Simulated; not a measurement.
# RbF3VSrFe2As2, a composed functional: a self-consistent calculation at fixed positions

Program: an electronic-structure code (development build), plane waves with its own PAW datasets. The cell is a stack of two films. It was generated, and needn't be a real material.

## Input

Lengths are in Å, energies in eV and positions fractional. Keys for the starting density, mixing and convergence are left out.

```yaml
crystal:
  lattice:
    - [4.106121, 0.023575, -0.00093]
    - [0.001794, 4.108009, 0.033829]
    - [-0.002496, 0.090733, 10.853645]
  atoms:
    - { symbol: Rb, position: [0.236178, 0.018644, 0.107433], spin: 0.0 }
    - { symbol: F, position: [0.243544, 0.530587, 0.305578], spin: 0.0 }
    - { symbol: F, position: [0.746809, 0.018975, 0.303602], spin: 0.0 }
    - { symbol: F, position: [0.766251, 0.524407, 0.105878], spin: 0.0 }
    - { symbol: V, position: [0.757583, 0.522287, 0.310397], spin: 2.0 }
    - { symbol: Sr, position: [0.431557, 0.544263, 0.518624], spin: 0.0 }
    - { symbol: Fe, position: [0.933, 0.562573, 0.794593], spin: -4.0 }
    - { symbol: Fe, position: [0.431998, 0.064933, 0.796702], spin: 4.0 }
    - { symbol: As, position: [0.421479, 0.553454, 0.912529], spin: 0.0 }
    - { symbol: As, position: [0.922106, 0.082361, 0.685497], spin: 0.0 }
kpoints:
  mp_grid: { grid: [5, 5, 2], shift: [0.0, 0.5, 0.5] }
magnetization:
  spin_polarized: true
scf:
  occupations: { method: fermi_dirac, width: 0.0612 }
hamiltonian:
  pseudopotentials: { kind: paw }
  xc: { exchange: r2scan, correlation: pbesol }
total_charge: 1
basis:
  ecutwfc: 500
```

## Result

- Free energy: -30936.6215 eV per cell, -3093.6621 eV per atom (its zero depends on the PAW datasets)
- Energy extrapolated to zero smearing: -30936.5970 eV per cell
- Valence electrons: 114
- k-points at the start of the run: 25
- Spin: collinear
- Total spin moment of the cell: about 3.5 μB

Electrons near each atom are the smooth valence density's integral over a sphere (radii in Å: Rb 1.40, F 0.96, V 1.40, Sr 1.40, Fe 1.40, As 1.40). The spheres may overlap, only waves up to 11 Å⁻¹ are summed, and the values aren't ionic charges. The spin moments are the program's own, from other spheres that don't overlap.

| Atom | Electrons | Spin moment, μB |
|---|---|---|
| Rb 1 | 7.51 | 0.00 |
| F 2 | 6.78 | 0.02 |
| F 3 | 6.76 | 0.03 |
| F 4 | 6.70 | 0.02 |
| V 5 | 12.15 | 2.13 |
| Sr 6 | 8.06 | 0.09 |
| Fe 7 | 15.57 | -2.87 |
| Fe 8 | 15.57 | 2.94 |
| As 9 | 14.25 | 0.04 |
| As 10 | 14.43 | 0.01 |

Long-wave Fourier components of the smooth valence density, as its integral over the cell times exp(-iG·r), in electrons:

| h k l | d, Å | Re | Im |
|---|---|---|---|
| 0 0 1 | 10.852 | 9.09 | 17.6 |
| 0 0 2 | 5.426 | -34.8 | 18.5 |
| 0 1 0 | 4.107 | -17.2 | 1.65 |
| 1 0 0 | 4.106 | -3.74 | 7.80 |
| 0 1 1 | 3.863 | 0.68 | 15.2 |
| 1 0 -1 | 3.841 | -14.5 | -9.80 |
| 1 0 1 | 3.840 | 0.59 | -5.20 |
| 0 1 -1 | 3.821 | -9.52 | -8.45 |
| 0 0 3 | 3.618 | -0.51 | -7.23 |
| 0 1 2 | 3.301 | -17.1 | -13.9 |
| 1 0 -2 | 3.275 | -18.3 | 1.23 |
| 1 0 2 | 3.273 | -12.6 | -28.9 |
| 0 1 -2 | 3.249 | -2.39 | 24.8 |
| 1 1 0 | 2.913 | 0.15 | -5.12 |

A later search on this cell and these settings reached a state 5.9 meV per atom lower, so the state above isn't the ground state.
